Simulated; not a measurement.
# I6Tl2Pb2, PBE with spin-orbit coupling: a self-consistent calculation at fixed positions

Program: an electronic-structure code (development build), plane waves with its own PAW datasets. The cell is strained, with displaced atoms. It was generated, and needn't be a real material.

## Input

Lengths are in Å, energies in eV and positions fractional. Keys for the starting density, mixing and convergence are left out.

```yaml
crystal:
  lattice:
    - [4.527129, 0.047298, -0.035353]
    - [2.187452, -6.918998, 0.093985]
    - [0.090634, 0.177893, -11.834082]
  atoms:
    - { symbol: I, position: [0.910948, 0.176956, 0.755485] }
    - { symbol: I, position: [0.050739, 0.830951, 0.248763] }
    - { symbol: Tl, position: [0.2597, 0.491552, 0.755506] }
    - { symbol: Tl, position: [0.747727, 0.494679, 0.245202] }
    - { symbol: I, position: [0.621369, 0.72077, 0.947982] }
    - { symbol: I, position: [0.339451, 0.286285, 0.451118] }
    - { symbol: I, position: [0.381997, 0.273682, 0.049458] }
    - { symbol: I, position: [0.660095, 0.722478, 0.571452] }
    - { symbol: Pb, position: [0.981353, 0.003413, 0.997915] }
    - { symbol: Pb, position: [0.020705, 0.997079, 0.494818] }
kpoints:
  mp_grid: { grid: [4, 3, 2], shift: [0.0, 0.5, 0.5] }
magnetization:
  noncollinear: true
  spin_orbit: true
scf:
  occupations: { method: fermi_dirac }
hamiltonian:
  pseudopotentials: { kind: paw_fr }
  xc: pbe
basis:
  ecutwfc: 420
```

## Result

- Free energy: -91950.6002 eV per cell, -9195.0600 eV per atom (its zero depends on the PAW datasets)
- Energy extrapolated to zero smearing: -91950.6000 eV per cell
- Valence electrons: 156
- k-points at the start of the run: 12
- Spin: spinor wavefunctions, with every site's spin moment under 0.01 μB

Electrons near each atom are the smooth valence density's integral over a sphere (radii in Å: I 1.40, Tl 1.40, Pb 1.40). The spheres may overlap, only waves up to 11 Å⁻¹ are summed, and the values aren't ionic charges.

| Atom | Electrons |
|---|---|
| I 1 | 15.12 |
| I 2 | 15.11 |
| Tl 3 | 11.19 |
| Tl 4 | 11.16 |
| I 5 | 15.13 |
| I 6 | 15.12 |
| I 7 | 15.14 |
| I 8 | 15.11 |
| Pb 9 | 11.98 |
| Pb 10 | 11.94 |

Long-wave Fourier components of the smooth valence density, as the integral over the cell of the density times exp(-iG·r), in electrons:

| h k l | d, Å | Re | Im |
|---|---|---|---|
| 0 0 1 | 11.829 | 2.22 | 2.16 |
| 0 1 0 | 6.939 | 4.72 | -1.25 |
| 0 1 -1 | 6.067 | -6.07 | 0.77 |
| 0 0 2 | 5.914 | 16.9 | -0.71 |
| 0 1 1 | 5.906 | 6.87 | -1.55 |
| 0 1 -2 | 4.571 | 16.6 | -2.51 |
| 0 1 2 | 4.434 | 22.4 | -0.77 |
| 1 0 0 | 4.330 | 9.40 | 2.89 |
| 1 1 0 | 4.277 | 7.60 | 2.20 |
| 1 0 1 | 4.098 | -10.6 | 0.36 |
| 1 0 -1 | 4.035 | 1.51 | 6.03 |
| 1 1 1 | 4.028 | 14.2 | 0.38 |
| 1 1 -1 | 4.016 | -6.02 | 1.42 |
| 0 0 3 | 3.943 | 0.80 | 2.05 |

This state isn't known to be the ground state.
